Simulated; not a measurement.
# Br2I4N2Li12, r2SCAN: a self-consistent calculation at fixed positions

Program: an electronic-structure code (development build), plane waves with its own PAW datasets. The cell is disordered. It was generated, and needn't be a real material.

## Input

Lengths are in Å, energies in eV and positions fractional. Keys for the starting density, mixing and convergence are left out.

```yaml
crystal:
  lattice:
    - [9.000313, -1.03396, -0.750502]
    - [-0.364277, 6.433206, 0.380605]
    - [1.432519, -0.748715, 7.582904]
  atoms:
    - { symbol: Br, position: [0.742645, 0.491993, 0.526614] }
    - { symbol: Br, position: [0.241739, 0.045196, 0.589446] }
    - { symbol: I, position: [0.111963, 0.768558, 0.317363] }
    - { symbol: I, position: [0.983333, 0.029865, 0.851579] }
    - { symbol: I, position: [0.481612, 0.68428, 0.644687] }
    - { symbol: I, position: [0.522933, 0.015839, 0.372419] }
    - { symbol: "N", position: [0.370374, 0.029464, 0.015051] }
    - { symbol: "N", position: [0.544467, 0.547346, 0.331885] }
    - { symbol: Li, position: [0.654463, 0.59569, 0.921865] }
    - { symbol: Li, position: [0.18971, 0.481627, 0.562415] }
    - { symbol: Li, position: [0.311595, 0.269929, 0.261987] }
    - { symbol: Li, position: [0.394255, 0.685611, 0.127618] }
    - { symbol: Li, position: [0.061052, 0.390038, 0.093245] }
    - { symbol: Li, position: [0.923895, 0.456278, 0.792398] }
    - { symbol: Li, position: [0.821814, 0.830214, 0.203956] }
    - { symbol: Li, position: [0.323791, 0.337892, 0.864401] }
    - { symbol: Li, position: [0.738786, 0.34181, 0.177758] }
    - { symbol: Li, position: [0.995877, 0.156783, 0.401488] }
    - { symbol: Li, position: [0.737758, 0.021121, 0.633801] }
    - { symbol: Li, position: [0.199644, 0.744169, 0.872692] }
kpoints:
  mp_grid: { grid: [2, 3, 3], shift: [0.0, 0.5, 0.5] }
magnetization:
  spin_polarized: false
scf:
  occupations: { method: fermi_dirac }
  lower_state_search: "off"
hamiltonian:
  pseudopotentials: { kind: paw }
  xc: r2scan
basis:
  ecutwfc: 500
```

## Result

- Free energy: -38927.7721 eV per cell, -1946.3886 eV per atom (its zero depends on the PAW datasets)
- Energy extrapolated to zero smearing: -38927.5837 eV per cell
- Valence electrons: 128
- k-points at the start of the run: 10
- Spin: not polarised

Electrons near each atom are the smooth valence density's integral over a sphere (radii in Å: Br 1.40, I 1.40, N 1.02, Li 1.40). The spheres may overlap, only waves up to 11 Å⁻¹ are summed, and the values aren't ionic charges.

| Atom | Electrons |
|---|---|
| Br 1 | 6.08 |
| Br 2 | 6.21 |
| I 3 | 15.12 |
| I 4 | 15.10 |
| I 5 | 15.12 |
| I 6 | 15.10 |
| N 7 | 4.32 |
| N 8 | 4.35 |
| Li 9 | 2.37 |
| Li 10 | 2.46 |
| Li 11 | 2.48 |
| Li 12 | 2.51 |
| Li 13 | 2.52 |
| Li 14 | 2.49 |
| Li 15 | 2.35 |
| Li 16 | 2.49 |
| Li 17 | 2.42 |
| Li 18 | 2.42 |
| Li 19 | 2.38 |
| Li 20 | 2.51 |

Long-wave Fourier components of the smooth valence density, as its integral over the cell times exp(-iG·r), in electrons:

| h k l | d, Å | Re | Im |
|---|---|---|---|
| 1 0 0 | 8.901 | -7.37 | -11.9 |
| 0 0 1 | 7.700 | -20.1 | -2.83 |
| 0 1 0 | 6.353 | 17.1 | 19.4 |
| 1 0 1 | 6.157 | 16.3 | 3.95 |
| 1 -1 0 | 5.644 | 0.47 | -0.86 |
| 1 0 -1 | 5.539 | 22.2 | -6.02 |
| 0 1 -1 | 4.974 | -0.27 | -8.84 |
| 0 1 1 | 4.830 | 5.98 | -12.1 |
| 1 1 0 | 4.800 | 14.5 | -13.7 |
| 1 -1 1 | 4.771 | -8.08 | 23.7 |
| 2 0 0 | 4.450 | 27.3 | -7.70 |
| 1 -1 -1 | 4.361 | 29.6 | -22.3 |
| 1 1 1 | 4.138 | 22.2 | 15.1 |
| 2 0 1 | 4.044 | -20.6 | 15.9 |

This state isn't known to be the ground state.
